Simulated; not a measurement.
# BrAg2S4Ba, PBE: a self-consistent calculation at fixed positions

Program: an electronic-structure code (development build), plane waves with its own PAW datasets. The cell is a known structure type with other elements put in, at an estimated volume. It was generated, and needn't be a real material.

## Input

Lengths are in Å, energies in eV and positions fractional. Keys for the starting density, mixing and convergence are left out.

```yaml
crystal:
  lattice:
    - [-3.544324, 3.544324, 4.161519]
    - [3.544324, -3.544324, 4.161519]
    - [3.544324, 3.544324, -4.161519]
  atoms:
    - { symbol: Br, position: [0.5, 0.5, 0.0] }
    - { symbol: Ag, position: [0.75, 0.25, 0.5] }
    - { symbol: Ag, position: [0.25, 0.75, 0.5] }
    - { symbol: S, position: [0.5323, 0.5323, 0.3766] }
    - { symbol: S, position: [0.4677, 0.8443, 0.0] }
    - { symbol: S, position: [0.1557, 0.1557, 0.6234] }
    - { symbol: S, position: [0.8443, 0.4677, 0.0] }
    - { symbol: Ba, position: [0.0, 0.0, 0.0] }
kpoints:
  mp_grid: { grid: [4, 4, 4], shift: [0.0, 0.0, 0.0] }
magnetization:
  spin_polarized: false
scf:
  occupations: { method: fermi_dirac }
  lower_state_search: "off"
hamiltonian:
  pseudopotentials: { kind: paw }
  xc: pbe
basis:
  ecutwfc: 420
```

## Result

- Free energy: -27521.8999 eV per cell, -3440.2375 eV per atom (its zero depends on the PAW datasets)
- Energy extrapolated to zero smearing: -27521.7926 eV per cell
- Valence electrons: 79
- k-points at the start of the run: 13
- Spin: not polarised

Electrons near each atom are the smooth valence density's integral over a sphere (radii in Å: Br 1.40, Ag 1.40, S 1.32, Ba 1.40). The spheres may overlap, only waves up to 11 Å⁻¹ are summed, and the values aren't ionic charges.

| Atom | Electrons |
|---|---|
| Br 1 | 6.33 |
| Ag 2 | 17.90 |
| Ag 3 | 17.90 |
| S 4 | 5.28 |
| S 5 | 5.28 |
| S 6 | 5.28 |
| S 7 | 5.28 |
| Ba 8 | 7.30 |

Long-wave Fourier components of the smooth valence density, as its integral over the cell times exp(-iG·r), in electrons:

| h k l | d, Å | Re | Im |
|---|---|---|---|
| 0 1 0 | 5.397 | -2.30 | 0.00 |
| 0 1 -1 | 5.397 | -2.30 | 0.00 |
| 1 0 0 | 5.397 | -2.30 | 0.00 |
| 1 0 -1 | 5.397 | -2.30 | 0.00 |
| 0 0 1 | 5.012 | -18.6 | 0.00 |
| 1 -1 0 | 5.012 | -18.6 | 0.00 |
| 1 1 -1 | 4.162 | -26.8 | 0.00 |
| 1 -1 1 | 3.544 | 26.3 | 0.00 |
| 1 -1 -1 | 3.544 | 26.3 | 0.00 |
| 0 2 -1 | 3.202 | 32.5 | 9.21 |
| 2 0 -1 | 3.202 | 32.5 | 9.21 |
| 1 1 0 | 3.202 | 32.5 | -9.21 |
| 1 1 -2 | 3.202 | 32.5 | -9.21 |
| 0 1 1 | 2.962 | 2.30 | 5.56 |

This state isn't known to be the ground state.
